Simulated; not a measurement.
# Mg8Nd4, a composed functional: a self-consistent calculation at fixed positions

Program: an electronic-structure code (development build), plane waves with its own PAW datasets. The cell is a known structure type with other elements put in, at an estimated volume. It was generated, and needn't be a real material.

## Input

Lengths are in Å, energies in eV and positions fractional. Keys for the starting density, mixing and convergence are left out.

```yaml
crystal:
  lattice:
    - [3.149646, 5.455347, 0.0]
    - [-3.149646, 5.455347, 0.0]
    - [0.0, 0.0, 10.179437]
  atoms:
    - { symbol: Mg, position: [0.8326, 0.8326, 0.25] }
    - { symbol: Mg, position: [0.1674, 0.6652, 0.75] }
    - { symbol: Mg, position: [0.3348, 0.8326, 0.25] }
    - { symbol: Mg, position: [0.1674, 0.1674, 0.75] }
    - { symbol: Mg, position: [0.8326, 0.3348, 0.25] }
    - { symbol: Mg, position: [0.6652, 0.1674, 0.75] }
    - { symbol: Nd, position: [0.3333, 0.3334, 0.06016] }
    - { symbol: Nd, position: [0.6666, 0.6667, 0.56016] }
    - { symbol: Nd, position: [0.3333, 0.3334, 0.43984] }
    - { symbol: Nd, position: [0.6667, 0.6667, 0.93984] }
    - { symbol: Mg, position: [0.0, 0.0, 0.0] }
    - { symbol: Mg, position: [0.0, 0.0, 0.5] }
kpoints:
  mp_grid: { grid: [4, 4, 2], shift: [0.0, 0.0, 0.5] }
magnetization:
  spin_polarized: false
scf:
  occupations: { method: fermi_dirac, width: 0.0184 }
  lower_state_search: "off"
hamiltonian:
  pseudopotentials: { kind: paw }
  xc:
    exchange: { pbe: { weight: 1.0, kappa: 1.139, mu: 0.1151 } }
    correlation: pbe
basis:
  ecutwfc: 420
```

## Result

- Free energy: -44132.8056 eV per cell, -3677.7338 eV per atom (its zero depends on the PAW datasets)
- Energy extrapolated to zero smearing: -44132.6989 eV per cell
- Valence electrons: 136
- k-points at the start of the run: 10
- Spin: not polarised

Electrons near each atom are the smooth valence density's integral over a sphere (radii in Å: Mg 1.40, Nd 1.40). The spheres may overlap, only waves up to 11 Å⁻¹ are summed, and the values aren't ionic charges.

| Atom | Electrons |
|---|---|
| Mg 1 | 8.87 |
| Mg 2 | 8.87 |
| Mg 3 | 8.87 |
| Mg 4 | 8.87 |
| Mg 5 | 8.87 |
| Mg 6 | 8.87 |
| Nd 7 | 11.44 |
| Nd 8 | 11.44 |
| Nd 9 | 11.44 |
| Nd 10 | 11.44 |
| Mg 11 | 8.87 |
| Mg 12 | 8.87 |

Long-wave Fourier components of the smooth valence density, as the integral over the cell of the density times exp(-iG·r), in electrons:

| h k l | d, Å | Re | Im |
|---|---|---|---|
| 1 0 0 | 5.455 | 4.55 | 0.00 |
| 1 1 0 | 5.455 | 4.55 | 0.00 |
| 0 1 0 | 5.455 | 4.54 | 0.01 |
| 0 0 2 | 5.090 | -4.32 | 0.00 |
| 1 1 1 | 4.808 | -2.05 | 0.00 |
| 1 1 -1 | 4.808 | 2.04 | 0.00 |
| 1 0 1 | 4.808 | 2.05 | 0.00 |
| 1 0 -1 | 4.808 | -2.04 | 0.00 |
| 0 1 1 | 4.808 | 2.04 | 0.00 |
| 0 1 -1 | 4.808 | -2.04 | 0.00 |
| 1 1 2 | 3.721 | -3.84 | 0.00 |
| 1 1 -2 | 3.721 | -3.83 | 0.00 |
| 1 0 2 | 3.721 | -3.84 | 0.00 |
| 1 0 -2 | 3.721 | -3.83 | 0.00 |

This state isn't known to be the ground state. Spin polarisation was switched off, and a magnetic state may lie much lower.
